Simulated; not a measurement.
# O6La2V2, r2SCAN +U: a self-consistent calculation at fixed positions

Program: an electronic-structure code (development build), plane waves with its own PAW datasets. The cell matches entry 4124856 of the Crystallography Open Database, at 0.980 times its volume per atom.

## Input

Lengths are in Å, energies in eV and positions fractional. Keys for the starting density, mixing and convergence are left out.

```yaml
crystal:
  lattice:
    - [3.88356915, 3.88356915, 0.0]
    - [0.0, 3.88356915, 3.88356915]
    - [3.88356915, 0.0, 3.88356915]
  atoms:
    - { symbol: O, position: [0.0, 0.5, 0.5] }
    - { symbol: O, position: [0.5, 0.0, 0.0] }
    - { symbol: O, position: [0.0, 0.5, 0.0] }
    - { symbol: O, position: [0.5, 0.0, 0.5] }
    - { symbol: O, position: [0.0, 0.0, 0.5] }
    - { symbol: O, position: [0.5, 0.5, 0.0] }
    - { symbol: La, position: [0.0, 0.0, 0.0] }
    - { symbol: La, position: [0.5, 0.5, 0.5] }
    - { symbol: V, position: [0.25, 0.25, 0.25] }
    - { symbol: V, position: [0.75, 0.75, 0.75] }
kpoints:
  mp_grid: { grid: [4, 4, 4], shift: [0.0, 0.0, 0.0] }
magnetization:
  spin_polarized: true
scf:
  occupations: { method: gaussian, width: 0.0779 }
hamiltonian:
  pseudopotentials: { kind: paw }
  xc: r2scan
  hubbard: { projectors: atomic, sites: [{ species: V, l: d, u_eff: 4.88 }] }
basis:
  ecutwfc: 500
```

## Result

- Free energy: -21783.4035 eV per cell, -2178.3403 eV per atom (its zero depends on the PAW datasets)
- Energy extrapolated to zero smearing: -21783.4035 eV per cell
- Valence electrons: 84
- k-points at the start of the run: 36 (the crystal's symmetry wasn't imposed)
- Spin: collinear
- Total spin moment of the cell: about 0.0 μB

Electrons near each atom are the smooth valence density's integral over a sphere (radii in Å: O 0.95, La 1.40, V 1.40). The spheres may overlap, only waves up to 11 Å⁻¹ are summed, and the values aren't ionic charges. The spin moments are the program's own, from other spheres that don't overlap.

| Atom | Electrons | Spin moment, μB |
|---|---|---|
| O 1 | 5.81 | 0.00 |
| O 2 | 5.81 | 0.00 |
| O 3 | 5.81 | 0.00 |
| O 4 | 5.81 | 0.00 |
| O 5 | 5.81 | 0.00 |
| O 6 | 5.81 | 0.00 |
| La 7 | 8.08 | 0.00 |
| La 8 | 8.08 | 0.00 |
| V 9 | 13.39 | 1.49 |
| V 10 | 13.39 | -1.49 |

Long-wave Fourier components of the smooth valence density, as the integral over the cell of the density times exp(-iG·r), in electrons:

| h k l | d, Å | Re | Im |
|---|---|---|---|
| 0 1 0 | 4.484 | 0.00 | -0.02 |
| 0 0 1 | 4.484 | 0.00 | 0.02 |
| 1 1 0 | 3.884 | -18.2 | 0.00 |
| 0 1 1 | 3.884 | -18.2 | 0.00 |
| 1 0 1 | 3.884 | -18.2 | 0.00 |
| 1 2 1 | 2.746 | 13.7 | 0.00 |
| 1 -1 0 | 2.746 | 13.7 | 0.00 |
| 0 1 -1 | 2.746 | 13.8 | 0.00 |
| 1 0 -1 | 2.746 | 13.7 | 0.00 |
| 2 1 1 | 2.746 | 13.6 | 0.00 |
| 1 1 2 | 2.746 | 13.7 | 0.00 |
| 0 2 1 | 2.342 | 0.00 | 0.12 |
| 1 2 0 | 2.342 | 0.00 | 0.07 |
| 1 1 -1 | 2.342 | 0.00 | 0.07 |

This state isn't known to be the ground state.
